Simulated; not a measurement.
# EuMnGa3, a composed functional: a self-consistent calculation at fixed positions

Program: an electronic-structure code (development build), plane waves with its own PAW datasets. The cell is a known structure type with other elements put in, at an estimated volume. It was generated, and needn't be a real material.

## Input

Lengths are in Å, energies in eV and positions fractional. Keys for the starting density, mixing and convergence are left out.

```yaml
crystal:
  lattice:
    - [0.0, 4.310731, 0.0]
    - [4.310731, 0.0, 0.0]
    - [2.155365, 2.155365, -5.409947]
  atoms:
    - { symbol: Eu, position: [0.1352, 0.1352, 0.7296] }
    - { symbol: Mn, position: [0.52181, 0.52181, 0.95638] }
    - { symbol: Ga, position: [0.884, 0.384, 0.232] }
    - { symbol: Ga, position: [0.384, 0.884, 0.232] }
    - { symbol: Ga, position: [0.75099, 0.75099, 0.49802] }
kpoints:
  mp_grid: { grid: [5, 5, 4], shift: [0.5, 0.5, 0.0] }
magnetization:
  spin_polarized: false
scf:
  occupations: { method: fermi_dirac, width: 0.1062 }
  lower_state_search: standard
hamiltonian:
  pseudopotentials: { kind: paw }
  xc: { exchange: r2scan, correlation: pbesol }
basis:
  ecutwfc: 500
```

## Result

- Free energy: -24078.0978 eV per cell, -4815.6196 eV per atom (its zero depends on the PAW datasets)
- Energy extrapolated to zero smearing: -24078.0051 eV per cell
- Valence electrons: 71
- k-points at the start of the run: 51 (the crystal's symmetry wasn't imposed)
- Spin: not polarised

Electrons near each atom are the smooth valence density's integral over a sphere (radii in Å: Eu 1.40, Mn 1.40, Ga 1.40). The spheres may overlap, only waves up to 11 Å⁻¹ are summed, and the values aren't ionic charges.

| Atom | Electrons |
|---|---|
| Eu 1 | 14.60 |
| Mn 2 | 14.40 |
| Ga 3 | 12.11 |
| Ga 4 | 12.11 |
| Ga 5 | 12.30 |

Long-wave Fourier components of the smooth valence density, as its integral over the cell times exp(-iG·r), in electrons:

| h k l | d, Å | Re | Im |
|---|---|---|---|
| 0 0 1 | 5.410 | 2.19 | -5.54 |
| 0 1 0 | 4.005 | -4.13 | 3.22 |
| 1 0 0 | 4.005 | -4.13 | 3.22 |
| 0 1 1 | 4.005 | -4.12 | -3.22 |
| 1 0 1 | 4.005 | -4.13 | -3.22 |
| 1 -1 0 | 3.048 | 10.9 | 0.00 |
| 1 1 1 | 3.048 | 10.9 | 0.00 |
| 0 1 -1 | 2.766 | -16.5 | -9.72 |
| 1 0 -1 | 2.766 | -16.5 | -9.72 |
| 0 1 2 | 2.766 | -16.5 | 9.72 |
| 1 0 2 | 2.766 | -16.5 | 9.72 |
| 0 0 2 | 2.705 | -8.23 | -0.80 |
| 1 1 0 | 2.656 | -2.32 | -27.7 |
| 1 -1 1 | 2.656 | -2.32 | 27.7 |

This state isn't known to be the ground state.
